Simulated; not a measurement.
# Os3K2, r2SCAN: a self-consistent calculation at fixed positions

Program: an electronic-structure code (development build), plane waves with its own PAW datasets. The cell is a known structure type with other elements put in, at an estimated volume. It was generated, and needn't be a real material.

## Input

Lengths are in Å, energies in eV and positions fractional. Keys for the starting density, mixing and convergence are left out.

```yaml
crystal:
  lattice:
    - [0.0, 5.37364907, 0.0]
    - [4.72401286, 0.0, 0.0]
    - [2.36200693, 2.68682504, -4.84707979]
  atoms:
    - { symbol: Os, position: [0.0, 0.0, 0.0] }
    - { symbol: Os, position: [0.2536, 0.5, 0.0] }
    - { symbol: Os, position: [0.7464, 0.5, 0.0] }
    - { symbol: K, position: [0.697, 0.197, 0.606] }
    - { symbol: K, position: [0.303, 0.803, 0.394] }
kpoints:
  mp_grid: { grid: [4, 4, 4], shift: [0.0, 0.0, 0.0] }
magnetization:
  spin_polarized: false
scf:
  occupations: { method: fermi_dirac }
  lower_state_search: "off"
hamiltonian:
  pseudopotentials: { kind: paw }
  xc: r2scan
basis:
  ecutwfc: 500
```

## Result

- Free energy: -37270.6540 eV per cell, -7454.1308 eV per atom (its zero depends on the PAW datasets)
- Energy extrapolated to zero smearing: -37270.5709 eV per cell
- Valence electrons: 66
- k-points at the start of the run: 18
- Spin: not polarised

Electrons near each atom are the smooth valence density's integral over a sphere (radii in Å: Os 1.40, K 1.40). The spheres may overlap, only waves up to 11 Å⁻¹ are summed, and the values aren't ionic charges.

| Atom | Electrons |
|---|---|
| Os 1 | 14.56 |
| Os 2 | 14.64 |
| Os 3 | 14.64 |
| K 4 | 7.93 |
| K 5 | 7.93 |

Long-wave Fourier components of the smooth valence density, as its integral over the cell times exp(-iG·r), in electrons:

| h k l | d, Å | Re | Im |
|---|---|---|---|
| 0 0 1 | 4.847 | 27.1 | 0.00 |
| 1 0 1 | 4.700 | 7.52 | 0.00 |
| 1 0 0 | 4.700 | 7.52 | 0.00 |
| 0 1 0 | 4.247 | -7.69 | 0.00 |
| 0 1 1 | 4.247 | -7.69 | 0.00 |
| 1 -1 0 | 3.548 | -0.48 | 0.00 |
| 1 1 1 | 3.548 | -0.48 | 0.00 |
| 1 1 2 | 2.863 | 16.6 | 0.00 |
| 1 -1 1 | 2.863 | 16.6 | 0.00 |
| 1 1 0 | 2.863 | 16.6 | 0.00 |
| 1 -1 -1 | 2.863 | 16.6 | 0.00 |
| 1 0 2 | 2.769 | 15.7 | 0.00 |
| 1 0 -1 | 2.769 | 15.7 | 0.00 |
| 2 0 1 | 2.687 | 1.02 | 0.00 |

This state isn't known to be the ground state.
